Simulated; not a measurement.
# Y6Si2C6, PBE: a self-consistent calculation at fixed positions

Program: an electronic-structure code (development build), plane waves with its own PAW datasets. The cell is a known structure type with other elements put in, then strained and with its atoms displaced. It was generated, and needn't be a real material.

## Input

Lengths are in Å, energies in eV and positions fractional. Keys for the starting density, mixing and convergence are left out.

```yaml
crystal:
  lattice:
    - [7.255074, -0.020675, 0.043516]
    - [-0.01049, 3.665308, 0.072108]
    - [0.061683, 0.201444, 9.820214]
  atoms:
    - { symbol: "Y", position: [0.498494, 0.53733, 0.196605] }
    - { symbol: "Y", position: [0.008293, 0.498031, 0.197962] }
    - { symbol: "Y", position: [0.991691, 0.492954, 0.808804] }
    - { symbol: "Y", position: [0.485135, 0.500619, 0.799371] }
    - { symbol: "Y", position: [0.251621, 0.988368, 0.463139] }
    - { symbol: "Y", position: [0.75276, 0.992229, 0.539886] }
    - { symbol: Si, position: [0.24115, 0.006622, 0.014399] }
    - { symbol: Si, position: [0.748752, 0.996522, 0.999802] }
    - { symbol: C, position: [0.493569, 0.519906, 0.566118] }
    - { symbol: C, position: [0.021177, 0.47222, 0.563521] }
    - { symbol: C, position: [0.995773, 0.484841, 0.443566] }
    - { symbol: C, position: [0.502922, 0.527553, 0.436988] }
    - { symbol: C, position: [0.255928, 0.038656, 0.2021] }
    - { symbol: C, position: [0.740305, 0.022559, 0.798983] }
kpoints:
  mp_grid: { grid: [3, 5, 2], shift: [0.0, 0.5, 0.0] }
magnetization:
  spin_polarized: false
scf:
  occupations: { method: fermi_dirac }
  lower_state_search: "off"
hamiltonian:
  pseudopotentials: { kind: paw }
  xc: pbe
basis:
  ecutwfc: 420
```

## Result

- Free energy: -25874.0363 eV per cell, -1848.1454 eV per atom (its zero depends on the PAW datasets)
- Energy extrapolated to zero smearing: -25873.9486 eV per cell
- Valence electrons: 98
- k-points at the start of the run: 16
- Spin: not polarised

Electrons near each atom are the smooth valence density's integral over a sphere (radii in Å: Y 1.40, Si 1.40, C 1.06). The spheres may overlap, only waves up to 11 Å⁻¹ are summed, and the values aren't ionic charges.

| Atom | Electrons |
|---|---|
| Y 1 | 8.93 |
| Y 2 | 8.91 |
| Y 3 | 8.89 |
| Y 4 | 8.91 |
| Y 5 | 8.90 |
| Y 6 | 8.86 |
| Si 7 | 3.47 |
| Si 8 | 3.29 |
| C 9 | 4.35 |
| C 10 | 4.50 |
| C 11 | 4.51 |
| C 12 | 4.33 |
| C 13 | 3.78 |
| C 14 | 3.66 |

Long-wave Fourier components of the smooth valence density, as its integral over the cell times exp(-iG·r), in electrons:

| h k l | d, Å | Re | Im |
|---|---|---|---|
| 0 0 1 | 9.814 | -11.0 | 0.02 |
| 1 0 0 | 7.255 | -0.18 | -1.45 |
| 1 0 1 | 5.869 | -10.8 | 0.13 |
| 1 0 -1 | 5.799 | 11.5 | 0.38 |
| 0 0 2 | 4.907 | -2.23 | -0.80 |
| 1 0 2 | 4.088 | 3.11 | 0.79 |
| 1 0 -2 | 4.041 | -0.91 | -0.26 |
| 0 1 0 | 3.663 | -14.9 | 0.88 |
| 2 0 0 | 3.627 | 14.7 | 0.82 |
| 0 1 1 | 3.478 | -3.68 | -1.05 |
| 2 0 1 | 3.416 | 3.59 | 0.29 |
| 2 0 -1 | 3.389 | 6.47 | 0.23 |
| 0 1 -1 | 3.387 | -6.44 | -0.52 |
| 1 -1 0 | 3.278 | -0.09 | 4.15 |

This state isn't known to be the ground state.
